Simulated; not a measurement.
# S2Cl8Sm4, r2SCAN: a self-consistent calculation at fixed positions

Program: an electronic-structure code (development build), plane waves with its own PAW datasets. The cell matches entry 1521524 of the Crystallography Open Database, at 0.971 times its volume per atom.

## Input

Lengths are in Å, energies in eV and positions fractional. Keys for the starting density, mixing and convergence are left out.

```yaml
crystal:
  lattice:
    - [0.0, 6.330811, 0.0]
    - [7.523549, -3.165405, 0.0]
    - [0.974388, 0.0, -6.883458]
  atoms:
    - { symbol: S, position: [0.9336, 0.0, 0.75] }
    - { symbol: S, position: [0.0664, 0.0, 0.25] }
    - { symbol: Cl, position: [0.30485, 0.8225, 0.9248] }
    - { symbol: Cl, position: [0.48235, 0.1775, 0.5752] }
    - { symbol: Cl, position: [0.69515, 0.1775, 0.0752] }
    - { symbol: Cl, position: [0.51765, 0.8225, 0.4248] }
    - { symbol: Cl, position: [0.13941, 0.44102, 0.6807] }
    - { symbol: Cl, position: [0.69839, 0.55898, 0.8193] }
    - { symbol: Cl, position: [0.86059, 0.55898, 0.3193] }
    - { symbol: Cl, position: [0.30161, 0.44102, 0.1807] }
    - { symbol: Sm, position: [0.31489, 0.21498, 0.92196] }
    - { symbol: Sm, position: [0.09991, 0.78502, 0.57804] }
    - { symbol: Sm, position: [0.68511, 0.78502, 0.07804] }
    - { symbol: Sm, position: [0.90009, 0.21498, 0.42196] }
kpoints:
  mp_grid: { grid: [3, 3, 3], shift: [0.0, 0.0, 0.0] }
magnetization:
  spin_polarized: false
scf:
  occupations: { method: fermi_dirac }
  lower_state_search: standard
hamiltonian:
  pseudopotentials: { kind: paw }
  xc: r2scan
basis:
  ecutwfc: 500
```

## Result

- Free energy: -43526.3697 eV per cell, -3109.0264 eV per atom (its zero depends on the PAW datasets)
- Energy extrapolated to zero smearing: -43525.8867 eV per cell
- Valence electrons: 132
- k-points at the start of the run: 10
- Spin: not polarised

Electrons near each atom are the smooth valence density's integral over a sphere (radii in Å: S 1.32, Cl 1.28, Sm 1.40). The spheres may overlap, only waves up to 11 Å⁻¹ are summed, and the values aren't ionic charges.

| Atom | Electrons |
|---|---|
| S 1 | 5.45 |
| S 2 | 5.45 |
| Cl 3 | 6.28 |
| Cl 4 | 6.28 |
| Cl 5 | 6.28 |
| Cl 6 | 6.28 |
| Cl 7 | 6.28 |
| Cl 8 | 6.28 |
| Cl 9 | 6.28 |
| Cl 10 | 6.28 |
| Sm 11 | 13.56 |
| Sm 12 | 13.56 |
| Sm 13 | 13.56 |
| Sm 14 | 13.56 |

Long-wave Fourier components of the smooth valence density, as its integral over the cell times exp(-iG·r), in electrons:

| h k l | d, Å | Re | Im |
|---|---|---|---|
| 0 1 0 | 7.449 | 10.4 | 0.00 |
| 1 0 0 | 5.827 | 7.83 | 0.00 |
| 1 -1 0 | 5.827 | 7.83 | 0.00 |
| 1 0 1 | 4.573 | -6.51 | 0.00 |
| 1 -1 -1 | 4.573 | 6.51 | 0.00 |
| 1 0 -1 | 4.332 | -37.9 | 0.00 |
| 1 -1 1 | 4.332 | 37.9 | 0.00 |
| 1 1 0 | 3.907 | -5.08 | 0.00 |
| 1 -2 0 | 3.907 | -5.08 | 0.00 |
| 0 2 0 | 3.725 | -27.5 | 0.00 |
| 1 1 1 | 3.571 | -25.0 | 0.00 |
| 1 -2 -1 | 3.571 | 25.0 | 0.00 |
| 0 0 2 | 3.442 | 13.9 | 0.00 |
| 0 1 2 | 3.306 | 26.1 | 0.00 |

This state isn't known to be the ground state.
